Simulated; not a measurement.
# ClAlPr2, r2SCAN: a self-consistent calculation at fixed positions

Program: an electronic-structure code (development build), plane waves with its own PAW datasets. The cell is a known structure type with other elements put in, at an estimated volume. It was generated, and needn't be a real material.

## Input

Lengths are in Å, energies in eV and positions fractional. Keys for the starting density, mixing and convergence are left out.

```yaml
crystal:
  lattice:
    - [1.960681, 3.395992, 0.0]
    - [-1.960681, 3.395992, 0.0]
    - [0.0, -2.263994, 7.311174]
  atoms:
    - { symbol: Cl, position: [0.0, 0.0001, 0.0001] }
    - { symbol: Al, position: [0.5, 0.5, 0.5] }
    - { symbol: Pr, position: [0.2322, 0.2322, 0.6966] }
    - { symbol: Pr, position: [0.7678, 0.7678, 0.3034] }
kpoints:
  mp_grid: { grid: [5, 5, 3], shift: [0.0, 0.0, 0.0] }
magnetization:
  spin_polarized: false
scf:
  occupations: { method: gaussian, width: 0.0202 }
  lower_state_search: standard
hamiltonian:
  pseudopotentials: { kind: paw }
  xc: r2scan
basis:
  ecutwfc: 500
```

## Result

- Free energy: -15520.6482 eV per cell, -3880.1621 eV per atom (its zero depends on the PAW datasets)
- Energy extrapolated to zero smearing: -15520.6482 eV per cell
- Valence electrons: 36
- k-points at the start of the run: 38
- Spin: not polarised

Electrons near each atom are the smooth valence density's integral over a sphere (radii in Å: Cl 1.28, Al 1.40, Pr 1.40). The spheres may overlap, only waves up to 11 Å⁻¹ are summed, and the values aren't ionic charges.

| Atom | Electrons |
|---|---|
| Cl 1 | 6.23 |
| Al 2 | 2.74 |
| Pr 3 | 10.57 |
| Pr 4 | 10.57 |

Long-wave Fourier components of the smooth valence density, as its integral over the cell times exp(-iG·r), in electrons:

| h k l | d, Å | Re | Im |
|---|---|---|---|
| 0 0 1 | 7.311 | -3.64 | 0.00 |
| 0 0 2 | 3.656 | -5.47 | -0.01 |
| 0 1 0 | 3.356 | 4.64 | 0.00 |
| 1 0 0 | 3.356 | 4.64 | 0.00 |
| 1 1 -1 | 3.356 | 4.64 | 0.00 |
| 0 1 -1 | 3.244 | -7.37 | 0.00 |
| 1 0 -1 | 3.244 | -7.37 | 0.00 |
| 1 1 0 | 3.244 | -7.37 | 0.00 |
| 0 1 1 | 2.887 | 13.1 | 0.00 |
| 1 0 1 | 2.887 | 13.1 | 0.00 |
| 1 1 -2 | 2.887 | 13.1 | 0.00 |
| 0 1 -2 | 2.685 | 7.67 | 0.00 |
| 1 0 -2 | 2.685 | 7.67 | 0.00 |
| 1 1 1 | 2.685 | 7.67 | 0.00 |

This state isn't known to be the ground state.
